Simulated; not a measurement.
# ZrB, r2SCANh: a self-consistent calculation at fixed positions

Program: an electronic-structure code (development build), plane waves with its own PAW datasets. The cell is a known structure type with other elements put in, at an estimated volume. It was generated, and needn't be a real material.

## Input

Lengths are in Å, energies in eV and positions fractional. Keys for the starting density, mixing and convergence are left out.

```yaml
crystal:
  lattice:
    - [0.0, 2.339293, 2.339293]
    - [2.339293, 0.0, 2.339293]
    - [2.339293, 2.339293, 0.0]
  atoms:
    - { symbol: Zr, position: [0.0, 0.0, 0.0] }
    - { symbol: B, position: [0.5, 0.5, 0.5] }
kpoints:
  mp_grid: { grid: [4, 4, 4], shift: [0, 0, 0] }
magnetization:
  spin_polarized: false
scf:
  occupations: { method: fermi_dirac }
hamiltonian:
  pseudopotentials: { kind: paw }
  xc: r2scanh
basis:
  ecutwfc: 500
```

## Result

The hybrid ran on the mesh above. Its free energy and density were then corrected to a 7×7×7 mesh, by adding the change that an r2SCAN run showed between the two meshes.

- Free energy: -4351.7752 eV per cell, -2175.8876 eV per atom (its zero depends on the PAW datasets)
- Valence electrons: 15
- k-points at the start of the run: 8
- Spin: not polarised

Electrons near each atom are the smooth valence density's integral over a sphere (radii in Å: Zr 1.40, B 1.15). The spheres may overlap, only waves up to 11 Å⁻¹ are summed, and the values aren't ionic charges.

| Atom | Electrons |
|---|---|
| Zr 1 | 10.44 |
| B 2 | 3.04 |

Long-wave Fourier components of the smooth valence density, as its integral over the cell times exp(-iG·r), in electrons:

| h k l | d, Å | Re | Im |
|---|---|---|---|
| 0 0 1 | 2.701 | 4.00 | 0.00 |
| 0 1 0 | 2.701 | 4.00 | 0.00 |
| 1 0 0 | 2.701 | 4.00 | 0.00 |
| 1 1 1 | 2.701 | 4.00 | 0.00 |
| 0 1 1 | 2.339 | 5.03 | 0.00 |
| 1 0 1 | 2.339 | 5.03 | 0.00 |
| 1 1 0 | 2.339 | 5.03 | 0.00 |
| 0 1 -1 | 1.654 | 2.14 | 0.00 |
| 1 0 -1 | 1.654 | 2.14 | 0.00 |
| 1 1 2 | 1.654 | 2.14 | 0.00 |
| 1 -1 0 | 1.654 | 2.14 | 0.00 |
| 1 2 1 | 1.654 | 2.14 | 0.00 |
| 2 1 1 | 1.654 | 2.14 | 0.00 |
| 1 1 -1 | 1.411 | 1.13 | 0.00 |

This state isn't known to be the ground state.
